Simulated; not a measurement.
# O2LiMn, PBE with spin-orbit coupling: a self-consistent calculation at fixed positions

Program: an electronic-structure code (development build), plane waves with its own PAW datasets. The cell is a known structure type with other elements put in, at an estimated volume. It was generated, and needn't be a real material.

## Input

Lengths are in Å, energies in eV and positions fractional. Keys for the starting density, mixing and convergence are left out.

```yaml
crystal:
  lattice:
    - [2.906069, 0.0, 0.0]
    - [-1.453035, 2.51673, 0.0]
    - [0.0, -1.677817, 4.818776]
  atoms:
    - { symbol: O, position: [0.2416, 0.4832, 0.7248] }
    - { symbol: O, position: [0.7584, 0.5168, 0.2752] }
    - { symbol: Li, position: [0.0, 0.0, 0.0] }
    - { symbol: Mn, position: [0.5, 0.0, 0.5], spin: 4.5, spin_axis: [1.0, 0.0, 0.0] }
kpoints:
  mp_grid: { grid: [7, 7, 4], shift: [0.0, 0.5, 0.0] }
magnetization:
  noncollinear: true
  spin_orbit: true
scf:
  occupations: { method: fermi_dirac, width: 0.0657 }
hamiltonian:
  pseudopotentials: { kind: paw_fr }
  xc: pbe
basis:
  ecutwfc: 420
```

## Result

- Free energy: -5240.8043 eV per cell, -1310.2011 eV per atom (its zero depends on the PAW datasets)
- Energy extrapolated to zero smearing: -5240.7945 eV per cell
- Valence electrons: 30
- k-points at the start of the run: 196 (the crystal's symmetry wasn't imposed)
- Spin: spinor wavefunctions
- Total spin moment of the cell: about (2.0, -0.1, 0.0) μB

Electrons near each atom are the smooth valence density's integral over a sphere (radii in Å: O 0.95, Li 1.40, Mn 1.40). The spheres may overlap, only waves up to 11 Å⁻¹ are summed, and the values aren't ionic charges. The spin moments are the program's own, under a smooth weight round each atom that overlaps its neighbours', so an atom can show some of a neighbour's spin and they needn't add up to the total.

| Atom | Electrons | Spin moment (x, y, z), μB |
|---|---|---|
| O 1 | 5.71 | 0.23, -0.01, 0.00 |
| O 2 | 5.71 | 0.23, -0.01, 0.00 |
| Li 3 | 3.25 | 0.00, 0.00, 0.00 |
| Mn 4 | 15.28 | 1.82, -0.10, -0.01 |

Long-wave Fourier components of the smooth valence density, as its integral over the cell times exp(-iG·r), in electrons:

| h k l | d, Å | Re | Im |
|---|---|---|---|
| 0 0 1 | 4.819 | -12.0 | 0.00 |
| 1 -1 0 | 2.479 | -7.00 | 0.00 |
| 0 1 -1 | 2.479 | -7.00 | 0.00 |
| 1 0 0 | 2.479 | -7.00 | 0.00 |
| 0 0 2 | 2.409 | 3.38 | 0.00 |
| 0 1 0 | 2.377 | 3.05 | 0.00 |
| 1 -1 1 | 2.377 | 3.06 | 0.00 |
| 1 0 -1 | 2.377 | 3.06 | 0.00 |
| 1 -1 -1 | 2.065 | 15.4 | 0.00 |
| 1 0 1 | 2.065 | 15.4 | 0.00 |
| 0 1 -2 | 2.065 | 15.4 | 0.00 |
| 0 1 1 | 1.898 | -4.23 | 0.00 |
| 1 -1 2 | 1.898 | -4.23 | 0.00 |
| 1 0 -2 | 1.898 | -4.23 | 0.00 |

This state isn't known to be the ground state.
